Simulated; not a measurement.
# YKS2, PBE: a self-consistent calculation at fixed positions

Program: an electronic-structure code (development build), plane waves with its own PAW datasets. The cell is strained, with displaced atoms. It was generated, and needn't be a real material.

## Input

Lengths are in Å, energies in eV and positions fractional. Keys for the starting density, mixing and convergence are left out.

```yaml
crystal:
  lattice:
    - [3.965407, 0.001438, 0.003878]
    - [-1.981458, 3.446938, -8.0e-06]
    - [0.006204, -2.294389, 7.256584]
  atoms:
    - { symbol: "Y", position: [0.446461, 0.981609, 0.481244] }
    - { symbol: K, position: [0.100589, 0.020844, 0.980277] }
    - { symbol: S, position: [0.177047, 0.361487, 0.655232] }
    - { symbol: S, position: [0.726572, 0.583013, 0.304544] }
kpoints:
  mp_grid: { grid: [5, 6, 3], shift: [0.5, 0.0, 0.5] }
magnetization:
  spin_polarized: false
scf:
  occupations: { method: cold, width: 0.0239 }
  lower_state_search: "off"
hamiltonian:
  pseudopotentials: { kind: paw }
  xc: pbe
basis:
  ecutwfc: 420
```

## Result

- Free energy: -7197.0816 eV per cell, -1799.2704 eV per atom (its zero depends on the PAW datasets)
- Energy extrapolated to zero smearing: -7197.0816 eV per cell
- Valence electrons: 32
- k-points at the start of the run: 46
- Spin: not polarised

Electrons near each atom are the smooth valence density's integral over a sphere (radii in Å: Y 1.40, K 1.40, S 1.32). The spheres may overlap, only waves up to 11 Å⁻¹ are summed, and the values aren't ionic charges.

| Atom | Electrons |
|---|---|
| Y 1 | 9.10 |
| K 2 | 7.86 |
| S 3 | 5.53 |
| S 4 | 5.51 |

Long-wave Fourier components of the smooth valence density, as the integral over the cell of the density times exp(-iG·r), in electrons:

| h k l | d, Å | Re | Im |
|---|---|---|---|
| 0 0 1 | 7.258 | -6.31 | -0.74 |
| 0 0 2 | 3.629 | 7.70 | 1.85 |
| 0 1 -1 | 3.405 | -2.05 | -1.47 |
| 1 0 0 | 3.398 | -0.12 | -4.99 |
| 1 -1 0 | 3.394 | 2.52 | -3.57 |
| 0 1 0 | 3.288 | 6.42 | -0.89 |
| 1 -1 1 | 3.278 | 4.47 | -1.66 |
| 1 0 -1 | 3.277 | 3.74 | -3.54 |
| 0 1 -2 | 2.911 | 14.7 | -2.82 |
| 1 0 1 | 2.910 | 12.7 | 1.59 |
| 1 -1 -1 | 2.904 | 11.7 | -2.37 |
| 0 1 1 | 2.704 | 3.88 | 0.09 |
| 1 -1 2 | 2.699 | 1.80 | -2.59 |
| 1 0 -2 | 2.696 | 1.36 | -3.84 |

This state isn't known to be the ground state.
